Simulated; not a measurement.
# C4N2H4, PBE: a self-consistent calculation at fixed positions

Program: an electronic-structure code (development build), plane waves with its own PAW datasets. The system is an isolated atom, molecule or cluster in a periodic box.

## Input

Lengths are in Å, energies in eV and positions fractional. Keys for the starting density, mixing and convergence are left out.

```yaml
crystal:
  lattice:
    - [10.743992, 0.0, 0.0]
    - [0.0, 12.577699, 0.0]
    - [0.0, 0.0, 13.711556]
  atoms:
    - { symbol: C, position: [0.506620451, 0.574065976, 0.60039328] }
    - { symbol: "N", position: [0.561386603, 0.63790554, 0.532691613] }
    - { symbol: "N", position: [0.576105869, 0.610425679, 0.440926119] }
    - { symbol: C, position: [0.544307949, 0.512626876, 0.405952012] }
    - { symbol: C, position: [0.485872303, 0.439682265, 0.471807366] }
    - { symbol: C, position: [0.465349777, 0.470845823, 0.567171012] }
    - { symbol: H, position: [0.490612239, 0.596905704, 0.667848405] }
    - { symbol: H, position: [0.557826092, 0.491697641, 0.332151595] }
    - { symbol: H, position: [0.457667388, 0.36209446, 0.445201848] }
    - { symbol: H, position: [0.423894131, 0.417640272, 0.619808364] }
kpoints:
  mp_grid: { grid: [1, 1, 1], shift: [0.0, 0.0, 0.0] }
magnetization:
  spin_polarized: false
scf:
  occupations: { method: gaussian, width: 0.0833 }
  lower_state_search: "off"
hamiltonian:
  pseudopotentials: { kind: paw }
  xc: pbe
basis:
  ecutwfc: 420
```

## Result

- Free energy: -1833.1728 eV per cell, -183.3173 eV per atom (its zero depends on the PAW datasets)
- Energy extrapolated to zero smearing: -1833.1728 eV per cell
- Valence electrons: 30
- k-points at the start of the run: 1
- Spin: not polarised

Electrons near each atom are the smooth valence density's integral over a sphere (radii in Å: C 1.06, N 1.02, H 0.66). The spheres may overlap, only waves up to 11 Å⁻¹ are summed, and the values aren't ionic charges.

| Atom | Electrons |
|---|---|
| C 1 | 4.80 |
| N 2 | 5.48 |
| N 3 | 5.48 |
| C 4 | 4.73 |
| C 5 | 4.64 |
| C 6 | 4.63 |
| H 7 | 1.02 |
| H 8 | 0.91 |
| H 9 | 0.88 |
| H 10 | 0.88 |

Long-wave Fourier components of the smooth valence density, as its integral over the cell times exp(-iG·r), in electrons:

| h k l | d, Å | Re | Im |
|---|---|---|---|
| 0 0 1 | 13.712 | -25.8 | 0.54 |
| 0 1 0 | 12.578 | -24.7 | 6.29 |
| 1 0 0 | 10.744 | -27.4 | 3.85 |
| 0 1 1 | 9.269 | 20.3 | -5.74 |
| 0 1 -1 | 9.269 | 21.9 | -5.20 |
| 1 0 1 | 8.457 | 25.2 | -4.10 |
| 1 0 -1 | 8.457 | 21.8 | -2.73 |
| 1 1 0 | 8.169 | 19.1 | -8.16 |
| 1 -1 0 | 8.169 | 26.3 | 2.82 |
| 1 1 1 | 7.018 | -16.7 | 7.61 |
| 1 1 -1 | 7.018 | -15.3 | 6.50 |
| 1 -1 1 | 7.018 | -25.1 | -2.17 |
| 1 -1 -1 | 7.018 | -20.2 | -2.67 |
| 0 0 2 | 6.856 | 15.8 | -0.55 |

This state isn't known to be the ground state.
